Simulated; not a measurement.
# Ba15O16, r2SCAN: a self-consistent calculation at fixed positions

Program: an electronic-structure code (development build), plane waves with its own PAW datasets. The cell is a crystal's, with a point defect. It was generated, and needn't be a real material.

## Input

Lengths are in Å, energies in eV and positions fractional. Keys for the starting density, mixing and convergence are left out.

```yaml
crystal:
  lattice:
    - [-5.56280539, 5.56280539, 5.56280539]
    - [5.56280539, -5.56280539, 5.56280539]
    - [5.56280539, 5.56280539, -5.56280539]
  atoms:
    - { symbol: Ba, position: [0.0, 0.25, 0.75] }
    - { symbol: Ba, position: [0.0, 0.5, 0.5] }
    - { symbol: Ba, position: [0.0, 0.75, 0.25] }
    - { symbol: Ba, position: [0.25, 0.0, 0.75] }
    - { symbol: Ba, position: [0.25, 0.25, 0.5] }
    - { symbol: Ba, position: [0.25, 0.5, 0.25] }
    - { symbol: Ba, position: [0.25, 0.75, 0.0] }
    - { symbol: Ba, position: [0.5, 0.0, 0.5] }
    - { symbol: Ba, position: [0.5, 0.25, 0.25] }
    - { symbol: Ba, position: [0.5, 0.5, 0.0] }
    - { symbol: Ba, position: [0.5, 0.75, 0.75] }
    - { symbol: Ba, position: [0.75, 0.0, 0.25] }
    - { symbol: Ba, position: [0.75, 0.25, 0.0] }
    - { symbol: Ba, position: [0.75, 0.5, 0.75] }
    - { symbol: Ba, position: [0.75, 0.75, 0.5] }
    - { symbol: O, position: [0.5, 0.5, 0.5] }
    - { symbol: O, position: [0.5, 0.75, 0.25] }
    - { symbol: O, position: [0.5, 0.0, 0.0] }
    - { symbol: O, position: [0.5, 0.25, 0.75] }
    - { symbol: O, position: [0.75, 0.5, 0.25] }
    - { symbol: O, position: [0.750069292, 0.750069292, 0.0], spin: 0.3333 }
    - { symbol: O, position: [0.750069292, 0.0, 0.750069292], spin: 0.3333 }
    - { symbol: O, position: [0.75, 0.25, 0.5] }
    - { symbol: O, position: [0.0, 0.5, 0.0] }
    - { symbol: O, position: [0.0, 0.750069292, 0.750069292], spin: 0.3333 }
    - { symbol: O, position: [0.0, 0.0, 0.5] }
    - { symbol: O, position: [0.0, 0.249930708, 0.249930708], spin: 0.3333 }
    - { symbol: O, position: [0.25, 0.5, 0.75] }
    - { symbol: O, position: [0.25, 0.75, 0.5] }
    - { symbol: O, position: [0.249930708, 0.0, 0.249930708], spin: 0.3333 }
    - { symbol: O, position: [0.249930708, 0.249930708, 0.0], spin: 0.3333 }
kpoints:
  mp_grid: { grid: [3, 3, 3], shift: [0.5, 0.5, 0.5] }
magnetization:
  spin_polarized: true
scf:
  occupations: { method: fermi_dirac, width: 0.0703 }
hamiltonian:
  pseudopotentials: { kind: paw }
  xc: r2scan
basis:
  ecutwfc: 500
```

## Result

- Free energy: -98602.7299 eV per cell, -3180.7332 eV per atom (its zero depends on the PAW datasets)
- Energy extrapolated to zero smearing: -98602.6595 eV per cell
- Valence electrons: 246
- k-points at the start of the run: 4
- Spin: collinear

Electrons near each atom are the smooth valence density's integral over a sphere (radii in Å: Ba 1.40, O 0.95). The spheres may overlap, only waves up to 11 Å⁻¹ are summed, and the values aren't ionic charges. The spin moments are the program's own, from other spheres that don't overlap.

| Atom | Electrons | Spin moment, μB |
|---|---|---|
| Ba 1 | 7.39 | 0.00 |
| Ba 2 | 7.40 | 0.01 |
| Ba 3 | 7.39 | 0.00 |
| Ba 4 | 7.39 | 0.00 |
| Ba 5 | 7.39 | 0.00 |
| Ba 6 | 7.39 | 0.00 |
| Ba 7 | 7.39 | 0.00 |
| Ba 8 | 7.40 | 0.01 |
| Ba 9 | 7.39 | 0.00 |
| Ba 10 | 7.40 | 0.01 |
| Ba 11 | 7.39 | 0.00 |
| Ba 12 | 7.39 | 0.00 |
| Ba 13 | 7.39 | 0.00 |
| Ba 14 | 7.39 | 0.00 |
| Ba 15 | 7.39 | 0.00 |
| O 16 | 5.61 | 0.00 |
| O 17 | 5.61 | 0.01 |
| O 18 | 5.61 | 0.00 |
| O 19 | 5.61 | 0.01 |
| O 20 | 5.61 | 0.01 |
| O 21 | 5.53 | 0.33 |
| O 22 | 5.53 | 0.33 |
| O 23 | 5.61 | 0.01 |
| O 24 | 5.61 | 0.00 |
| O 25 | 5.53 | 0.33 |
| O 26 | 5.61 | 0.00 |
| O 27 | 5.53 | 0.33 |
| O 28 | 5.61 | 0.01 |
| O 29 | 5.61 | 0.01 |
| O 30 | 5.53 | 0.33 |
| O 31 | 5.53 | 0.33 |

Long-wave Fourier components of the smooth valence density, as its integral over the cell times exp(-iG·r), in electrons:

| h k l | d, Å | Re | Im |
|---|---|---|---|
| 0 0 1 | 7.867 | -8.18 | 0.00 |
| 0 1 0 | 7.867 | -8.18 | 0.00 |
| 0 1 -1 | 7.867 | -8.18 | 0.00 |
| 1 0 0 | 7.867 | -8.18 | 0.00 |
| 1 0 -1 | 7.867 | -8.18 | 0.00 |
| 1 -1 0 | 7.867 | -8.18 | 0.00 |
| 1 1 -1 | 5.563 | -6.99 | 0.00 |
| 1 -1 1 | 5.563 | -6.99 | 0.00 |
| 1 -1 -1 | 5.563 | -6.99 | 0.00 |
| 0 1 1 | 4.542 | -5.74 | 0.00 |
| 0 1 -2 | 4.542 | -5.74 | 0.00 |
| 0 2 -1 | 4.542 | -5.74 | 0.00 |
| 1 0 1 | 4.542 | -5.74 | 0.00 |
| 1 0 -2 | 4.542 | -5.74 | 0.00 |

This state isn't known to be the ground state.
